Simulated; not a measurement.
# Ge4P4, a composed functional: a self-consistent calculation at fixed positions

Program: an electronic-structure code (development build), plane waves with its own PAW datasets. The system is an isolated atom, molecule or cluster in a periodic box.

## Input

Lengths are in Å, energies in eV and positions fractional. Keys for the starting density, mixing and convergence are left out.

```yaml
crystal:
  lattice:
    - [15.933454, 0.0, 0.0]
    - [0.0, 15.933454, 0.0]
    - [0.0, 0.0, 15.933454]
  atoms:
    - { symbol: Ge, position: [0.5, 0.5, 0.5] }
    - { symbol: P, position: [0.580739137, 0.580739137, 0.580739137] }
    - { symbol: P, position: [0.419260863, 0.419260863, 0.580739137] }
    - { symbol: P, position: [0.580739137, 0.419260863, 0.419260863] }
    - { symbol: P, position: [0.419260863, 0.580739137, 0.419260863] }
    - { symbol: Ge, position: [0.338521725, 0.5, 0.338521725] }
    - { symbol: Ge, position: [0.661478275, 0.5, 0.338521725] }
    - { symbol: Ge, position: [0.5, 0.338521725, 0.661478275] }
kpoints:
  mp_grid: { grid: [1, 1, 1], shift: [0.0, 0.0, 0.0] }
magnetization:
  spin_polarized: false
scf:
  occupations: { method: fermi_dirac }
  lower_state_search: "off"
hamiltonian:
  pseudopotentials: { kind: paw }
  xc: { exchange: { rpw86: 0.38, rpbe: 0.62 }, correlation: lda }
basis:
  ecutwfc: 420
```

## Result

- Free energy: -20492.1112 eV per cell, -2561.5139 eV per atom (its zero depends on the PAW datasets)
- Energy extrapolated to zero smearing: -20491.9708 eV per cell
- Valence electrons: 76
- k-points at the start of the run: 1
- Spin: not polarised

Electrons near each atom are the smooth valence density's integral over a sphere (radii in Å: Ge 1.40, P 1.39). The spheres may overlap, only waves up to 11 Å⁻¹ are summed, and the values aren't ionic charges.

| Atom | Electrons |
|---|---|
| Ge 1 | 13.52 |
| P 2 | 4.13 |
| P 3 | 4.53 |
| P 4 | 4.53 |
| P 5 | 4.54 |
| Ge 6 | 12.61 |
| Ge 7 | 12.61 |
| Ge 8 | 12.61 |

Long-wave Fourier components of the smooth valence density, as its integral over the cell times exp(-iG·r), in electrons:

| h k l | d, Å | Re | Im |
|---|---|---|---|
| 0 0 1 | 15.934 | -52.5 | -11.6 |
| 0 1 0 | 15.934 | -65.3 | -11.6 |
| 1 0 0 | 15.934 | -58.9 | -0.03 |
| 0 1 1 | 11.267 | 55.4 | 22.8 |
| 0 1 -1 | 11.267 | 36.1 | -10.7 |
| 1 0 1 | 11.267 | 42.4 | 0.69 |
| 1 0 -1 | 11.267 | 42.4 | -0.62 |
| 1 1 0 | 11.267 | 49.1 | 11.4 |
| 1 -1 0 | 11.267 | 49.1 | -11.3 |
| 1 1 1 | 9.199 | -45.9 | -13.9 |
| 1 1 -1 | 9.199 | -26.9 | 2.06 |
| 1 -1 1 | 9.199 | -26.8 | 2.03 |
| 1 -1 -1 | 9.199 | -45.8 | 9.72 |
| 0 0 2 | 7.967 | 5.07 | 11.6 |

This state isn't known to be the ground state.
